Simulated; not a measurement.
# YbCdAu, PBE: a self-consistent calculation at fixed positions

Program: an electronic-structure code (development build), plane waves with its own PAW datasets. The cell is a known structure type with other elements put in, then strained and with its atoms displaced. It was generated, and needn't be a real material.

## Input

Lengths are in Å, energies in eV and positions fractional. Keys for the starting density, mixing and convergence are left out.

```yaml
crystal:
  lattice:
    - [-0.003595, 3.329186, 3.329738]
    - [3.337045, -0.004432, 3.330576]
    - [3.33575, 3.328729, -0.003137]
  atoms:
    - { symbol: Yb, position: [0.199779, 0.257752, 0.257114], spin: 1.0 }
    - { symbol: Cd, position: [0.534015, 0.463218, 0.524792], spin: 0.0 }
    - { symbol: Au, position: [0.959982, 0.04406, 0.078302], spin: 0.0 }
kpoints:
  mp_grid: { grid: [5, 5, 5], shift: [0.0, 0.5, 0.5] }
magnetization:
  spin_polarized: true
scf:
  occupations: { method: methfessel_paxton, width: 0.101 }
hamiltonian:
  pseudopotentials: { kind: paw }
  xc: pbe
basis:
  ecutwfc: 420
```

## Result

- Free energy: -35198.1172 eV per cell, -11732.7057 eV per atom (its zero depends on the PAW datasets)
- Energy extrapolated to zero smearing: -35198.1253 eV per cell
- Valence electrons: 63
- k-points at the start of the run: 63
- Spin: collinear
- Total spin moment of the cell: about 0.0 μB

Electrons near each atom are the smooth valence density's integral over a sphere (radii in Å: Yb 1.40, Cd 1.40, Au 1.40). The spheres may overlap, only waves up to 11 Å⁻¹ are summed, and the values aren't ionic charges. The spin moments are the program's own, from other spheres that don't overlap.

| Atom | Electrons | Spin moment, μB |
|---|---|---|
| Yb 1 | 22.37 | -0.03 |
| Cd 2 | 18.89 | 0.00 |
| Au 3 | 17.96 | 0.00 |

Long-wave Fourier components of the smooth valence density, as its integral over the cell times exp(-iG·r), in electrons:

| h k l | d, Å | Re | Im |
|---|---|---|---|
| 0 1 0 | 3.852 | -2.47 | -26.0 |
| 1 0 0 | 3.851 | 4.27 | -10.9 |
| 0 0 1 | 3.850 | -3.74 | -22.8 |
| 1 1 1 | 3.845 | -7.23 | 13.3 |
| 0 1 1 | 3.338 | 6.08 | -6.20 |
| 1 1 0 | 3.332 | 10.3 | -4.73 |
| 1 0 1 | 3.331 | 8.93 | -12.9 |
| 1 -1 0 | 2.360 | 30.8 | 4.77 |
| 1 0 -1 | 2.359 | 30.7 | 10.4 |
| 1 2 1 | 2.357 | 31.0 | -3.01 |
| 0 1 -1 | 2.357 | 33.0 | 6.03 |
| 1 1 2 | 2.356 | 29.0 | -8.36 |
| 2 1 1 | 2.354 | 30.9 | 0.93 |
| 1 -1 -1 | 2.013 | -9.94 | 19.7 |

This state isn't known to be the ground state.
